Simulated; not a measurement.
# Ba12O12, PBE +U: a self-consistent calculation at fixed positions

Program: an electronic-structure code (development build), plane waves with its own PAW datasets. The cell is a crystal's, with a point defect. It was generated, and needn't be a real material.

## Input

Lengths are in Å, energies in eV and positions fractional. Keys for the starting density, mixing and convergence are left out.

```yaml
crystal:
  lattice:
    - [0.0, 5.57437119, 5.57437119]
    - [5.57437119, 0.0, 5.57437119]
    - [8.36155678, 8.36155678, 0.0]
  atoms:
    - { symbol: Ba, position: [0.0, 0.0, 0.0], spin: 1.29 }
    - { symbol: Ba, position: [0.0, 0.0, 0.333333333], spin: 1.29 }
    - { symbol: Ba, position: [0.012415905, 0.012415905, 0.658389397], spin: 1.29 }
    - { symbol: Ba, position: [0.012415905, 0.487584095, 0.00827727], spin: 1.29 }
    - { symbol: Ba, position: [0.0, 0.5, 0.333333333], spin: 1.29 }
    - { symbol: Ba, position: [0.012415905, 0.487584095, 0.658389397], spin: 1.29 }
    - { symbol: Ba, position: [0.487584095, 0.012415905, 0.00827727], spin: 1.29 }
    - { symbol: Ba, position: [0.5, 0.0, 0.333333333], spin: 1.29 }
    - { symbol: Ba, position: [0.487584095, 0.012415905, 0.658389397], spin: 1.29 }
    - { symbol: Ba, position: [0.487584095, 0.487584095, 0.00827727], spin: 1.29 }
    - { symbol: Ba, position: [0.5, 0.5, 0.333333333], spin: 1.29 }
    - { symbol: Ba, position: [0.5, 0.5, 0.666666667], spin: 1.29 }
    - { symbol: O, position: [0.25, 0.25, 0.166666667], spin: 1.29 }
    - { symbol: O, position: [0.25, 0.25, 0.5], spin: 1.29 }
    - { symbol: O, position: [0.25, 0.25, 0.833333333], spin: 1.29 }
    - { symbol: O, position: [0.25, 0.75, 0.166666667], spin: 1.29 }
    - { symbol: O, position: [0.25, 0.75, 0.5], spin: 1.29 }
    - { symbol: O, position: [0.25, 0.75, 0.833333333], spin: 1.29 }
    - { symbol: O, position: [0.75, 0.25, 0.166666667], spin: 1.29 }
    - { symbol: O, position: [0.75, 0.25, 0.5], spin: 1.29 }
    - { symbol: O, position: [0.75, 0.25, 0.833333333], spin: 1.29 }
    - { symbol: O, position: [0.75, 0.75, 0.166666667], spin: 1.29 }
    - { symbol: O, position: [0.75, 0.75, 0.5], spin: 1.29 }
    - { symbol: O, position: [0.75, 0.75, 0.833333333], spin: 1.29 }
kpoints:
  mp_grid: { grid: [3, 3, 2], shift: [0.0, 0.0, 0.0] }
magnetization:
  spin_polarized: true
scf:
  occupations: { method: fermi_dirac, width: 0.0991 }
  lower_state_search: "off"
hamiltonian:
  pseudopotentials: { kind: paw }
  xc: pbe
  hubbard:
    projectors: all-electron-ortho-atomic
    sites: [{ species: O, l: p, u_eff: 5.43 }]
basis:
  ecutwfc: 420
total_charge: 1
```

## Result

- Free energy: -78226.6971 eV per cell, -3259.4457 eV per atom (its zero depends on the PAW datasets)
- Valence electrons: 191
- Spin: collinear
- Total spin moment of the cell: about 1.0 μB

Electrons near each atom are the smooth valence density's integral over a sphere (radii in Å: Ba 1.40, O 0.95). The spheres may overlap, only waves up to 11 Å⁻¹ are summed, and the values aren't ionic charges. The spin moments are the program's own, from other spheres that don't overlap.

| Atom | Electrons | Spin moment, μB |
|---|---|---|
| Ba 1 | 7.38 | 0.00 |
| Ba 2 | 7.38 | 0.00 |
| Ba 3 | 7.38 | 0.00 |
| Ba 4 | 7.38 | 0.00 |
| Ba 5 | 7.38 | 0.00 |
| Ba 6 | 7.38 | 0.00 |
| Ba 7 | 7.38 | 0.00 |
| Ba 8 | 7.38 | 0.00 |
| Ba 9 | 7.38 | 0.00 |
| Ba 10 | 7.38 | 0.00 |
| Ba 11 | 7.38 | 0.00 |
| Ba 12 | 7.38 | 0.00 |
| O 13 | 5.68 | 0.01 |
| O 14 | 5.68 | 0.01 |
| O 15 | 5.64 | 0.00 |
| O 16 | 5.64 | 0.00 |
| O 17 | 5.64 | 0.00 |
| O 18 | 5.64 | 0.00 |
| O 19 | 5.64 | 0.00 |
| O 20 | 5.64 | 0.00 |
| O 21 | 5.64 | 0.00 |
| O 22 | 5.64 | 0.00 |
| O 23 | 5.64 | 0.00 |
| O 24 | 5.41 | 0.92 |

Long-wave Fourier components of the smooth valence density, as its integral over the cell times exp(-iG·r), in electrons:

| h k l | d, Å | Re | Im |
|---|---|---|---|
| 0 0 1 | 9.655 | -1.28 | -2.22 |
| 1 1 1 | 6.827 | 1.51 | 2.62 |
| 0 1 0 | 6.437 | 0.00 | -3.75 |
| 1 0 0 | 6.437 | 0.00 | -3.75 |
| 0 1 1 | 6.437 | 1.42 | -0.82 |
| 1 0 1 | 6.437 | 1.42 | -0.82 |
| 1 1 0 | 5.574 | 0.30 | 0.00 |
| 1 1 2 | 5.574 | -1.66 | 2.87 |
| 0 0 2 | 4.827 | 1.73 | -2.99 |
| 0 1 -1 | 4.683 | -1.60 | -0.93 |
| 1 0 -1 | 4.683 | -1.60 | -0.93 |
| 0 1 2 | 4.683 | -0.47 | -0.27 |
| 1 0 2 | 4.683 | -0.47 | -0.27 |
| 1 -1 0 | 3.942 | -0.14 | 0.00 |

This state isn't known to be the ground state.
